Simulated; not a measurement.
# Nd2V4, r2SCAN: a self-consistent calculation at fixed positions

Program: an electronic-structure code (development build), plane waves with its own PAW datasets. The cell is a known structure type with other elements put in, at an estimated volume. It was generated, and needn't be a real material.

## Input

Lengths are in Å, energies in eV and positions fractional. Keys for the starting density, mixing and convergence are left out.

```yaml
crystal:
  lattice:
    - [0.0, 3.961993, 3.961993]
    - [3.961993, 0.0, 3.961993]
    - [3.961993, 3.961993, 0.0]
  atoms:
    - { symbol: Nd, position: [0.0, 0.0, 0.0] }
    - { symbol: Nd, position: [0.25, 0.25, 0.25] }
    - { symbol: V, position: [0.625, 0.625, 0.625] }
    - { symbol: V, position: [0.125, 0.625, 0.625] }
    - { symbol: V, position: [0.625, 0.625, 0.125] }
    - { symbol: V, position: [0.625, 0.125, 0.625] }
kpoints:
  mp_grid: { grid: [4, 4, 4], shift: [0.0, 0.0, 0.0] }
magnetization:
  spin_polarized: false
scf:
  occupations: { method: fermi_dirac }
  lower_state_search: standard
hamiltonian:
  pseudopotentials: { kind: paw }
  xc: r2scan
basis:
  ecutwfc: 500
```

## Result

- Free energy: -26350.3818 eV per cell, -4391.7303 eV per atom (its zero depends on the PAW datasets)
- Energy extrapolated to zero smearing: -26349.9769 eV per cell
- Valence electrons: 80
- k-points at the start of the run: 36 (the crystal's symmetry wasn't imposed)
- Spin: not polarised

Electrons near each atom are the smooth valence density's integral over a sphere (radii in Å: Nd 1.40, V 1.40). The spheres may overlap, only waves up to 11 Å⁻¹ are summed, and the values aren't ionic charges.

| Atom | Electrons |
|---|---|
| Nd 1 | 11.60 |
| Nd 2 | 11.60 |
| V 3 | 12.02 |
| V 4 | 12.02 |
| V 5 | 12.02 |
| V 6 | 12.02 |

Long-wave Fourier components of the smooth valence density, as its integral over the cell times exp(-iG·r), in electrons:

| h k l | d, Å | Re | Im |
|---|---|---|---|
| 0 0 1 | 4.575 | -5.17 | 5.17 |
| 0 1 0 | 4.575 | -5.17 | 5.17 |
| 1 0 0 | 4.575 | -5.17 | 5.17 |
| 1 1 1 | 4.575 | -5.17 | -5.17 |
| 0 1 -1 | 2.802 | 11.9 | 0.00 |
| 1 0 -1 | 2.802 | 11.9 | 0.00 |
| 1 1 2 | 2.802 | 11.9 | 0.00 |
| 1 2 1 | 2.802 | 11.9 | 0.00 |
| 1 -1 0 | 2.802 | 11.9 | 0.00 |
| 2 1 1 | 2.802 | 11.9 | 0.00 |
| 0 1 2 | 2.389 | 14.2 | 14.2 |
| 0 2 1 | 2.389 | 14.2 | 14.2 |
| 1 0 2 | 2.389 | 14.2 | 14.2 |
| 1 1 -1 | 2.389 | 14.2 | -14.2 |

This state isn't known to be the ground state.
